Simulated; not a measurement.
# Rb2TiCaF6, PBE +U: a self-consistent calculation at fixed positions

Program: an electronic-structure code (development build), plane waves with its own PAW datasets. The cell is a known structure type with other elements put in, at an estimated volume. It was generated, and needn't be a real material.

## Input

Lengths are in Å, energies in eV and positions fractional. Keys for the starting density, mixing and convergence are left out.

```yaml
crystal:
  lattice:
    - [0.0, 4.349227, 4.349227]
    - [4.349227, 0.0, 4.349227]
    - [4.349227, 4.349227, 0.0]
  atoms:
    - { symbol: Rb, position: [0.25, 0.25, 0.25] }
    - { symbol: Rb, position: [0.75, 0.75, 0.75] }
    - { symbol: Ti, position: [0.0, 0.0, 0.0], spin: 1.0 }
    - { symbol: Ca, position: [0.5, 0.5, 0.5] }
    - { symbol: F, position: [0.765, 0.235, 0.235] }
    - { symbol: F, position: [0.235, 0.765, 0.235] }
    - { symbol: F, position: [0.235, 0.765, 0.765] }
    - { symbol: F, position: [0.765, 0.235, 0.765] }
    - { symbol: F, position: [0.235, 0.235, 0.765] }
    - { symbol: F, position: [0.765, 0.765, 0.235] }
kpoints:
  mp_grid: { grid: [4, 4, 4], shift: [0.0, 0.0, 0.0] }
magnetization:
  spin_polarized: true
scf:
  occupations: { method: fermi_dirac }
hamiltonian:
  pseudopotentials: { kind: paw }
  xc: pbe
  hubbard:
    sites: [{ species: Ti, l: d, u_eff: 1.42 }]
    projectors: all-electron-ortho-atomic
basis:
  ecutwfc: 420
```

## Result

- Free energy: -15714.9678 eV per cell, -1571.4968 eV per atom (its zero depends on the PAW datasets)
- Energy extrapolated to zero smearing: -15714.9588 eV per cell
- Valence electrons: 82
- k-points at the start of the run: 36 (the crystal's symmetry wasn't imposed)
- Spin: collinear
- Total spin moment of the cell: about 2.0 μB

Electrons near each atom are the smooth valence density's integral over a sphere (radii in Å: Rb 1.40, Ti 1.40, Ca 1.40, F 0.96). The spheres may overlap, only waves up to 11 Å⁻¹ are summed, and the values aren't ionic charges. The spin moments are the program's own, from other spheres that don't overlap.

| Atom | Electrons | Spin moment, μB |
|---|---|---|
| Rb 1 | 7.45 | 0.00 |
| Rb 2 | 7.45 | 0.00 |
| Ti 3 | 11.43 | 1.29 |
| Ca 4 | 8.55 | 0.01 |
| F 5 | 6.73 | 0.01 |
| F 6 | 6.73 | 0.01 |
| F 7 | 6.73 | 0.01 |
| F 8 | 6.73 | 0.01 |
| F 9 | 6.73 | 0.01 |
| F 10 | 6.73 | 0.01 |

Eigenvalues of the Hubbard occupation matrices (spin up; spin down):

- Ti 3 3d: 0.06 0.13 0.13 0.96 0.96; 0.05 0.05 0.06 0.12 0.12

Long-wave Fourier components of the smooth valence density, as its integral over the cell times exp(-iG·r), in electrons:

| h k l | d, Å | Re | Im |
|---|---|---|---|
| 0 0 1 | 5.022 | 5.77 | 0.00 |
| 0 1 0 | 5.022 | 5.72 | 0.00 |
| 1 0 0 | 5.022 | 5.72 | 0.00 |
| 1 1 1 | 5.022 | 5.72 | 0.00 |
| 0 1 1 | 4.349 | 17.3 | 0.00 |
| 1 0 1 | 4.349 | 17.3 | 0.00 |
| 1 1 0 | 4.349 | 17.3 | 0.00 |
| 1 2 1 | 3.075 | 11.0 | 0.00 |
| 2 1 1 | 3.075 | 11.0 | 0.00 |
| 0 1 -1 | 3.075 | 11.1 | 0.00 |
| 1 0 -1 | 3.075 | 11.1 | 0.00 |
| 1 1 2 | 3.075 | 11.1 | 0.00 |
| 1 -1 0 | 3.075 | 11.0 | 0.00 |
| 1 1 -1 | 2.623 | 0.76 | 0.00 |

This state isn't known to be the ground state.
